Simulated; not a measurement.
# Al2LuGe2, PBE: a self-consistent calculation at fixed positions

Program: an electronic-structure code (development build), plane waves with its own PAW datasets. The cell matches entry 1537026 of the Crystallography Open Database, at 1.035 times its volume per atom.

## Input

Lengths are in Å, energies in eV and positions fractional. Keys for the starting density, mixing and convergence are left out.

```yaml
crystal:
  lattice:
    - [4.207819, 0.0, 0.0]
    - [-2.103909, 3.644082, 0.0]
    - [0.0, 0.0, 6.691039]
  atoms:
    - { symbol: Al, position: [0.3333, 0.6667, 0.6415] }
    - { symbol: Al, position: [0.6667, 0.3333, 0.3585] }
    - { symbol: Lu, position: [0.0, 0.0, 0.0] }
    - { symbol: Ge, position: [0.3333, 0.6667, 0.25137] }
    - { symbol: Ge, position: [0.6667, 0.3333, 0.74863] }
kpoints:
  mp_grid: { grid: [5, 5, 3], shift: [0.0, 0.0, 0.0] }
magnetization:
  spin_polarized: false
scf:
  occupations: { method: fermi_dirac }
  lower_state_search: "off"
hamiltonian:
  pseudopotentials: { kind: paw }
  xc: pbe
basis:
  ecutwfc: 420
```

## Result

- Free energy: -24399.1666 eV per cell, -4879.8333 eV per atom (its zero depends on the PAW datasets)
- Energy extrapolated to zero smearing: -24399.1421 eV per cell
- Valence electrons: 59
- k-points at the start of the run: 24
- Spin: not polarised

Electrons near each atom are the smooth valence density's integral over a sphere (radii in Å: Al 1.40, Lu 1.40, Ge 1.40). The spheres may overlap, only waves up to 11 Å⁻¹ are summed, and the values aren't ionic charges.

| Atom | Electrons |
|---|---|
| Al 1 | 2.19 |
| Al 2 | 2.19 |
| Lu 3 | 22.81 |
| Ge 4 | 13.26 |
| Ge 5 | 13.26 |

Long-wave Fourier components of the smooth valence density, as its integral over the cell times exp(-iG·r), in electrons:

| h k l | d, Å | Re | Im |
|---|---|---|---|
| 0 0 1 | 6.691 | 19.8 | 0.00 |
| 0 1 0 | 3.644 | 7.27 | 0.00 |
| 1 0 0 | 3.644 | 7.27 | 0.00 |
| 1 -1 0 | 3.644 | 7.25 | 0.00 |
| 0 0 2 | 3.345 | -2.80 | 0.00 |
| 0 1 1 | 3.200 | 34.9 | 0.00 |
| 0 1 -1 | 3.200 | 1.62 | 0.00 |
| 1 0 1 | 3.200 | 1.62 | 0.00 |
| 1 0 -1 | 3.200 | 34.9 | 0.00 |
| 1 -1 1 | 3.200 | 34.9 | 0.00 |
| 1 -1 -1 | 3.200 | 1.62 | 0.00 |
| 0 1 2 | 2.464 | 23.5 | 0.00 |
| 0 1 -2 | 2.464 | 23.7 | 0.00 |
| 1 0 2 | 2.464 | 23.7 | 0.00 |

This state isn't known to be the ground state.
